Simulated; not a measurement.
# O10Ca2Ge4, a composed functional: a self-consistent calculation at fixed positions

Program: an electronic-structure code (development build), plane waves with its own PAW datasets. The cell matches entry 8103645 of the Crystallography Open Database, at 1.042 times its volume per atom.

## Input

Lengths are in Å, energies in eV and positions fractional. Keys for the starting density, mixing and convergence are left out.

```yaml
crystal:
  lattice:
    - [3.22794361, 4.45945767, 0.0]
    - [3.39141023, -4.45945767, 0.0]
    - [3.8914502, 0.16952844, -6.41067693]
  atoms:
    - { symbol: O, position: [0.824, 0.182, 0.749] }
    - { symbol: O, position: [0.176, 0.818, 0.251] }
    - { symbol: Ca, position: [0.1063, 0.9451, 0.7336] }
    - { symbol: Ca, position: [0.8937, 0.0549, 0.2664] }
    - { symbol: Ge, position: [0.5, 0.0, 0.0] }
    - { symbol: O, position: [0.194, 0.302, 0.385] }
    - { symbol: O, position: [0.806, 0.698, 0.615] }
    - { symbol: Ge, position: [0.0, 0.5, 0.5] }
    - { symbol: O, position: [0.316, 0.666, 0.566] }
    - { symbol: O, position: [0.684, 0.334, 0.434] }
    - { symbol: O, position: [0.323, 0.717, 0.921] }
    - { symbol: O, position: [0.677, 0.283, 0.079] }
    - { symbol: O, position: [0.707, 0.795, 0.094] }
    - { symbol: O, position: [0.293, 0.205, 0.906] }
    - { symbol: Ge, position: [0.4327, 0.5617, 0.7563] }
    - { symbol: Ge, position: [0.5673, 0.4383, 0.2437] }
kpoints:
  mp_grid: { grid: [4, 4, 3], shift: [0.0, 0.0, 0.5] }
magnetization:
  spin_polarized: false
scf:
  occupations: { method: methfessel_paxton, width: 0.0234 }
  lower_state_search: "off"
hamiltonian:
  pseudopotentials: { kind: paw }
  xc: { exchange: r2scan, correlation: pbe }
basis:
  ecutwfc: 500
```

## Result

- Free energy: -26550.2279 eV per cell, -1659.3892 eV per atom (its zero depends on the PAW datasets)
- Energy extrapolated to zero smearing: -26550.2279 eV per cell
- Valence electrons: 136
- k-points at the start of the run: 26
- Spin: not polarised

Electrons near each atom are the smooth valence density's integral over a sphere (radii in Å: O 0.95, Ca 1.40, Ge 1.40). The spheres may overlap, only waves up to 11 Å⁻¹ are summed, and the values aren't ionic charges.

| Atom | Electrons |
|---|---|
| O 1 | 5.83 |
| O 2 | 5.83 |
| Ca 3 | 8.43 |
| Ca 4 | 8.43 |
| Ge 5 | 14.04 |
| O 6 | 5.84 |
| O 7 | 5.84 |
| Ge 8 | 13.98 |
| O 9 | 5.81 |
| O 10 | 5.81 |
| O 11 | 5.82 |
| O 12 | 5.82 |
| O 13 | 5.84 |
| O 14 | 5.84 |
| Ge 15 | 14.89 |
| Ge 16 | 14.89 |

Long-wave Fourier components of the smooth valence density, as the integral over the cell of the density times exp(-iG·r), in electrons:

| h k l | d, Å | Re | Im |
|---|---|---|---|
| 0 0 1 | 6.411 | -0.29 | 0.00 |
| 0 1 1 | 5.045 | 15.4 | 0.00 |
| 1 0 1 | 5.014 | -14.0 | 0.00 |
| 0 1 0 | 4.841 | -10.8 | 0.00 |
| 1 0 0 | 4.714 | -12.6 | 0.00 |
| 1 -1 0 | 4.458 | -3.34 | 0.00 |
| 1 -1 1 | 3.706 | -11.6 | 0.00 |
| 1 -1 -1 | 3.615 | 10.7 | 0.00 |
| 1 0 2 | 3.467 | 16.6 | 0.00 |
| 0 1 2 | 3.438 | 15.6 | 0.00 |
| 1 1 1 | 3.295 | 2.34 | 0.00 |
| 0 1 -1 | 3.249 | 36.2 | 0.00 |
| 0 0 2 | 3.205 | -4.92 | 0.00 |
| 1 0 -1 | 3.180 | -39.2 | 0.00 |

This state isn't known to be the ground state.
